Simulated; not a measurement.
# SeY, HSE06: a self-consistent calculation at fixed positions

Program: an electronic-structure code (development build), plane waves with its own PAW datasets. The cell matches entry 1527462 of the Crystallography Open Database, at 1.003 times its volume per atom.

## Input

Lengths are in Å, energies in eV and positions fractional. Keys for the starting density, mixing and convergence are left out.

```yaml
crystal:
  lattice:
    - [0.0, 2.877805, 2.877805]
    - [2.877805, 0.0, 2.877805]
    - [2.877805, 2.877805, 0.0]
  atoms:
    - { symbol: Se, position: [0.5, 0.5, 0.5] }
    - { symbol: "Y", position: [0.0, 0.0, 0.0] }
kpoints:
  mp_grid: { grid: [3, 3, 3], shift: [0, 0, 0] }
magnetization:
  spin_polarized: false
scf:
  occupations: { method: fermi_dirac }
hamiltonian:
  pseudopotentials: { kind: paw }
  xc: hse06
basis:
  ecutwfc: 420
```

## Result

The hybrid ran on the mesh above. Its free energy and density were then corrected to a 5×5×5 mesh, by adding the change that a PBE run showed between the two meshes.

- Free energy: -9325.5107 eV per cell, -4662.7554 eV per atom (its zero depends on the PAW datasets)
- Valence electrons: 27
- k-points at the start of the run: 4
- Spin: not polarised

Electrons near each atom are the smooth valence density's integral over a sphere (radii in Å: Se 1.40, Y 1.40). The spheres may overlap, only waves up to 11 Å⁻¹ are summed, and the values aren't ionic charges.

| Atom | Electrons |
|---|---|
| Se 1 | 15.25 |
| Y 2 | 8.84 |

Long-wave Fourier components of the smooth valence density, as its integral over the cell times exp(-iG·r), in electrons:

| h k l | d, Å | Re | Im |
|---|---|---|---|
| 0 0 1 | 3.323 | -5.81 | 0.00 |
| 0 1 0 | 3.323 | -5.81 | 0.00 |
| 1 0 0 | 3.323 | -5.81 | 0.00 |
| 1 1 1 | 3.323 | -5.81 | 0.00 |
| 0 1 1 | 2.878 | 15.6 | 0.00 |
| 1 0 1 | 2.878 | 15.6 | 0.00 |
| 1 1 0 | 2.878 | 15.6 | 0.00 |
| 1 2 1 | 2.035 | 10.8 | 0.00 |
| 2 1 1 | 2.035 | 10.8 | 0.00 |
| 0 1 -1 | 2.035 | 10.8 | 0.00 |
| 1 0 -1 | 2.035 | 10.8 | 0.00 |
| 1 1 2 | 2.035 | 10.8 | 0.00 |
| 1 -1 0 | 2.035 | 10.8 | 0.00 |
| 0 1 2 | 1.735 | -4.59 | 0.00 |

This state isn't known to be the ground state.
